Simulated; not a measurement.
# Hg8I4O4, PBE: a self-consistent calculation at fixed positions

Program: an electronic-structure code (development build), plane waves with its own PAW datasets. The cell is a slab in vacuum. It was generated, and needn't be a real material.

## Input

Lengths are in Å, energies in eV and positions fractional. Keys for the starting density, mixing and convergence are left out.

```yaml
crystal:
  lattice:
    - [7.152701, 0.0, 0.0]
    - [-3.462672, 9.065054, 0.0]
    - [0.0, 0.0, 21.56787713]
  atoms:
    - { symbol: Hg, position: [0.779341, 0.863883, 0.37987722] }
    - { symbol: Hg, position: [0.892065, 0.127008, 0.35692135] }
    - { symbol: Hg, position: [0.301631, 0.228435, 0.51792245] }
    - { symbol: Hg, position: [0.173395, 0.949858, 0.53295875] }
    - { symbol: Hg, position: [0.377873, 0.509676, 0.38399966] }
    - { symbol: Hg, position: [0.849319, 0.510929, 0.35184647] }
    - { symbol: Hg, position: [0.704135, 0.582296, 0.52528156] }
    - { symbol: Hg, position: [0.225933, 0.580998, 0.5345843] }
    - { symbol: I, position: [0.447685, 0.207787, 0.35196631] }
    - { symbol: I, position: [0.244807, 0.79463, 0.38736338] }
    - { symbol: I, position: [0.594613, 0.847114, 0.55311678] }
    - { symbol: I, position: [0.810297, 0.297743, 0.5045928] }
    - { symbol: O, position: [0.688202, 0.642298, 0.39809793] }
    - { symbol: O, position: [0.14386, 0.516115, 0.64815353] }
    - { symbol: O, position: [0.373992, 0.443766, 0.49548019] }
    - { symbol: O, position: [0.003843, 0.704719, 0.5488718] }
kpoints:
  mp_grid: { grid: [3, 2, 1], shift: [0.5, 0.5, 0.0] }
magnetization:
  spin_polarized: false
scf:
  occupations: { method: fermi_dirac }
hamiltonian:
  pseudopotentials: { kind: paw }
  xc: pbe
basis:
  ecutwfc: 420
```

## Result

- Free energy: -142816.6442 eV per cell, -8926.0403 eV per atom (its zero depends on the PAW datasets)
- Energy extrapolated to zero smearing: -142816.4183 eV per cell
- Valence electrons: 252
- k-points at the start of the run: 3
- Spin: not polarised

Electrons near each atom are the smooth valence density's integral over a sphere (radii in Å: Hg 1.40, I 1.40, O 0.95). The spheres may overlap, only waves up to 11 Å⁻¹ are summed, and the values aren't ionic charges.

| Atom | Electrons |
|---|---|
| Hg 1 | 18.66 |
| Hg 2 | 18.53 |
| Hg 3 | 18.65 |
| Hg 4 | 18.51 |
| Hg 5 | 18.42 |
| Hg 6 | 18.42 |
| Hg 7 | 18.46 |
| Hg 8 | 18.45 |
| I 9 | 14.99 |
| I 10 | 15.00 |
| I 11 | 15.03 |
| I 12 | 15.02 |
| O 13 | 5.56 |
| O 14 | 5.18 |
| O 15 | 5.57 |
| O 16 | 5.48 |

Long-wave Fourier components of the smooth valence density, as its integral over the cell times exp(-iG·r), in electrons:

| h k l | d, Å | Re | Im |
|---|---|---|---|
| 0 0 1 | 21.568 | -207 | -59.7 |
| 0 0 2 | 10.784 | 103 | 66.5 |
| 0 1 0 | 9.065 | -28.1 | 15.3 |
| 0 1 1 | 8.357 | 16.5 | -15.3 |
| 0 1 -1 | 8.357 | 31.0 | -16.0 |
| 0 0 3 | 7.189 | -9.76 | -10.5 |
| 0 1 2 | 6.939 | -6.54 | 11.5 |
| 0 1 -2 | 6.939 | -21.7 | 14.4 |
| 1 0 0 | 6.682 | -2.51 | -3.40 |
| 1 -1 0 | 6.625 | 16.7 | -3.02 |
| 1 0 1 | 6.383 | 24.7 | 9.59 |
| 1 0 -1 | 6.383 | -15.4 | 7.27 |
| 1 -1 1 | 6.333 | -18.7 | -5.43 |
| 1 -1 -1 | 6.333 | -13.6 | 13.2 |

This state isn't known to be the ground state.
